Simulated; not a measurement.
# Se4Rh4Sb2, PBE: a self-consistent calculation at fixed positions

Program: an electronic-structure code (development build), plane waves with its own PAW datasets. The cell is a known structure type with other elements put in, then strained and with its atoms displaced. It was generated, and needn't be a real material.

## Input

Lengths are in Å, energies in eV and positions fractional. Keys for the starting density, mixing and convergence are left out.

```yaml
crystal:
  lattice:
    - [6.66903, -0.000745, 0.001815]
    - [-0.000364, 3.260865, -0.000134]
    - [-2.54964, -9.6e-05, 9.240524]
  atoms:
    - { symbol: Se, position: [0.271826, 0.250883, 0.991094] }
    - { symbol: Se, position: [0.716076, 0.721442, 0.006576] }
    - { symbol: Rh, position: [0.674909, 0.264424, 0.480711] }
    - { symbol: Rh, position: [0.328691, 0.721882, 0.515352] }
    - { symbol: Sb, position: [0.98441, 0.276253, 0.334658] }
    - { symbol: Sb, position: [0.996466, 0.729319, 0.655425] }
    - { symbol: Se, position: [0.523787, 0.268276, 0.685223] }
    - { symbol: Se, position: [0.475897, 0.719918, 0.30729] }
    - { symbol: Rh, position: [0.903653, 0.255598, 0.885652] }
    - { symbol: Rh, position: [0.110111, 0.744475, 0.114286] }
kpoints:
  mp_grid: { grid: [3, 6, 2], shift: [0.5, 0.5, 0.0] }
magnetization:
  spin_polarized: false
scf:
  occupations: { method: fermi_dirac }
  lower_state_search: "off"
hamiltonian:
  pseudopotentials: { kind: paw }
  xc: pbe
basis:
  ecutwfc: 420
```

## Result

- Free energy: -60458.4159 eV per cell, -6045.8416 eV per atom (its zero depends on the PAW datasets)
- Energy extrapolated to zero smearing: -60458.2810 eV per cell
- Valence electrons: 162
- k-points at the start of the run: 18
- Spin: not polarised

Electrons near each atom are the smooth valence density's integral over a sphere (radii in Å: Se 1.40, Rh 1.40, Sb 1.40). The spheres may overlap, only waves up to 11 Å⁻¹ are summed, and the values aren't ionic charges.

| Atom | Electrons |
|---|---|
| Se 1 | 15.13 |
| Se 2 | 14.98 |
| Rh 3 | 16.42 |
| Rh 4 | 16.37 |
| Sb 5 | 13.02 |
| Sb 6 | 13.04 |
| Se 7 | 15.18 |
| Se 8 | 15.16 |
| Rh 9 | 16.34 |
| Rh 10 | 16.36 |

Long-wave Fourier components of the smooth valence density, as its integral over the cell times exp(-iG·r), in electrons:

| h k l | d, Å | Re | Im |
|---|---|---|---|
| 0 0 1 | 9.241 | -3.66 | -0.90 |
| 1 0 0 | 6.429 | 2.42 | 0.47 |
| 1 0 -1 | 6.091 | 34.6 | -2.50 |
| 1 0 1 | 4.722 | 12.3 | -1.28 |
| 0 0 2 | 4.621 | 28.1 | -0.47 |
| 1 0 -2 | 4.338 | 11.8 | -1.43 |
| 1 0 2 | 3.353 | -18.2 | 0.03 |
| 2 0 -1 | 3.322 | -12.5 | -4.41 |
| 0 1 0 | 3.261 | -12.2 | -0.39 |
| 2 0 0 | 3.215 | 12.1 | 0.41 |
| 1 0 -3 | 3.120 | -5.46 | 0.54 |
| 0 0 3 | 3.080 | 26.8 | 2.79 |
| 0 1 -1 | 3.075 | -15.1 | -1.13 |
| 0 1 1 | 3.075 | 21.0 | 1.06 |

This state isn't known to be the ground state.
